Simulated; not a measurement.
# Ag8Se4, a composed functional: a self-consistent calculation at fixed positions

Program: an electronic-structure code (development build), plane waves with its own PAW datasets. The cell is disordered. It was generated, and needn't be a real material.

## Input

Lengths are in Å, energies in eV and positions fractional. Keys for the starting density, mixing and convergence are left out.

```yaml
crystal:
  lattice:
    - [6.278951, 1.136268, 0.513442]
    - [-0.371337, 6.109451, -0.320081]
    - [0.684273, 0.288005, 6.844424]
  atoms:
    - { symbol: Ag, position: [0.829364, 0.058043, 0.00465] }
    - { symbol: Ag, position: [0.062899, 0.20118, 0.304264] }
    - { symbol: Ag, position: [0.245297, 0.600258, 0.484058] }
    - { symbol: Ag, position: [0.484808, 0.973534, 0.332123] }
    - { symbol: Ag, position: [0.673357, 0.515542, 0.232128] }
    - { symbol: Ag, position: [0.074411, 0.476582, 0.889073] }
    - { symbol: Ag, position: [0.831701, 0.880888, 0.556172] }
    - { symbol: Ag, position: [0.755577, 0.415946, 0.641024] }
    - { symbol: Se, position: [0.447234, 0.769466, 0.768453] }
    - { symbol: Se, position: [0.403899, 0.190006, 0.987682] }
    - { symbol: Se, position: [0.21152, 0.785129, 0.123158] }
    - { symbol: Se, position: [0.159942, 0.071708, 0.681978] }
kpoints:
  mp_grid: { grid: [3, 3, 3], shift: [0.5, 0.5, 0.5] }
magnetization:
  spin_polarized: false
scf:
  occupations: { method: fermi_dirac }
  lower_state_search: "off"
hamiltonian:
  pseudopotentials: { kind: paw }
  xc: { exchange: r2scan, correlation: pbesol }
basis:
  ecutwfc: 500
```

## Result

- Free energy: -82832.4459 eV per cell, -6902.7038 eV per atom (its zero depends on the PAW datasets)
- Energy extrapolated to zero smearing: -82832.3852 eV per cell
- Valence electrons: 216
- k-points at the start of the run: 14
- Spin: not polarised

Electrons near each atom are the smooth valence density's integral over a sphere (radii in Å: Ag 1.40, Se 1.40). The spheres may overlap, only waves up to 11 Å⁻¹ are summed, and the values aren't ionic charges.

| Atom | Electrons |
|---|---|
| Ag 1 | 17.91 |
| Ag 2 | 17.97 |
| Ag 3 | 17.94 |
| Ag 4 | 17.96 |
| Ag 5 | 17.84 |
| Ag 6 | 17.94 |
| Ag 7 | 17.94 |
| Ag 8 | 17.90 |
| Se 9 | 14.96 |
| Se 10 | 14.95 |
| Se 11 | 14.97 |
| Se 12 | 14.98 |

Long-wave Fourier components of the smooth valence density, as the integral over the cell of the density times exp(-iG·r), in electrons:

| h k l | d, Å | Re | Im |
|---|---|---|---|
| 0 0 1 | 6.761 | -5.58 | -1.63 |
| 1 0 0 | 6.247 | 9.43 | -9.94 |
| 0 1 0 | 6.085 | 11.1 | 1.32 |
| 1 0 1 | 5.089 | -1.50 | 2.90 |
| 1 1 0 | 4.642 | 5.53 | -23.3 |
| 0 1 -1 | 4.611 | 7.81 | -9.68 |
| 0 1 1 | 4.440 | 0.94 | -23.9 |
| 1 0 -1 | 4.211 | -0.29 | -16.5 |
| 1 -1 0 | 4.122 | -13.6 | 13.9 |
| 1 1 1 | 4.041 | -6.75 | 8.69 |
| 1 -1 1 | 3.780 | -16.2 | -4.56 |
| 1 1 -1 | 3.644 | 1.27 | 15.1 |
| 0 0 2 | 3.381 | -1.05 | -5.64 |
| 1 -1 -1 | 3.307 | -6.54 | -4.39 |

This state isn't known to be the ground state.
